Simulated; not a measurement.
# Cd2La2Sb4, BLYP with spin-orbit coupling: a self-consistent calculation at fixed positions

Program: an electronic-structure code (development build), plane waves with its own PAW datasets. The cell is a known structure type with other elements put in, at an estimated volume. It was generated, and needn't be a real material.

## Input

Lengths are in Å, energies in eV and positions fractional. Keys for the starting density, mixing and convergence are left out.

```yaml
crystal:
  lattice:
    - [4.385817, 0.0, 0.0]
    - [0.0, 4.385817, 0.0]
    - [0.0, 0.0, 10.853364]
  atoms:
    - { symbol: Cd, position: [0.75, 0.25, 0.0] }
    - { symbol: Cd, position: [0.25, 0.75, 0.0] }
    - { symbol: La, position: [0.25, 0.25, 0.7651] }
    - { symbol: La, position: [0.75, 0.75, 0.2349] }
    - { symbol: Sb, position: [0.25, 0.25, 0.322] }
    - { symbol: Sb, position: [0.75, 0.75, 0.678] }
    - { symbol: Sb, position: [0.75, 0.25, 0.5] }
    - { symbol: Sb, position: [0.25, 0.75, 0.5] }
kpoints:
  mp_grid: { grid: [4, 4, 2], shift: [0.0, 0.0, 0.5] }
magnetization:
  noncollinear: true
  spin_orbit: true
scf:
  occupations: { method: fermi_dirac }
hamiltonian:
  pseudopotentials: { kind: paw_fr }
  xc: blyp
basis:
  ecutwfc: 420
```

## Result

- Free energy: -55108.1358 eV per cell, -6888.5170 eV per atom (its zero depends on the PAW datasets)
- Energy extrapolated to zero smearing: -55108.0429 eV per cell
- Valence electrons: 122
- k-points at the start of the run: 6
- Spin: spinor wavefunctions, with every site's spin moment under 0.01 μB

Electrons near each atom are the smooth valence density's integral over a sphere (radii in Å: Cd 1.40, La 1.40, Sb 1.40). The spheres may overlap, only waves up to 11 Å⁻¹ are summed, and the values aren't ionic charges.

| Atom | Electrons |
|---|---|
| Cd 1 | 18.78 |
| Cd 2 | 18.78 |
| La 3 | 8.28 |
| La 4 | 8.28 |
| Sb 5 | 13.36 |
| Sb 6 | 13.36 |
| Sb 7 | 13.29 |
| Sb 8 | 13.29 |

Long-wave Fourier components of the smooth valence density, as its integral over the cell times exp(-iG·r), in electrons:

| h k l | d, Å | Re | Im |
|---|---|---|---|
| 0 0 1 | 10.853 | -0.51 | 0.00 |
| 0 0 2 | 5.427 | 29.0 | 0.00 |
| 0 1 1 | 4.066 | -7.82 | 0.00 |
| 0 1 -1 | 4.066 | 7.82 | 0.00 |
| 1 0 1 | 4.066 | -7.82 | 0.00 |
| 1 0 -1 | 4.066 | 7.82 | 0.00 |
| 0 0 3 | 3.618 | 26.8 | 0.00 |
| 0 1 2 | 3.411 | 17.2 | 0.00 |
| 0 1 -2 | 3.411 | -17.2 | 0.00 |
| 1 0 2 | 3.411 | 17.2 | 0.00 |
| 1 0 -2 | 3.411 | -17.2 | 0.00 |
| 1 1 0 | 3.101 | 19.1 | 0.00 |
| 1 -1 0 | 3.101 | -19.1 | 0.00 |
| 1 1 1 | 2.982 | 16.1 | 0.00 |

This state isn't known to be the ground state.
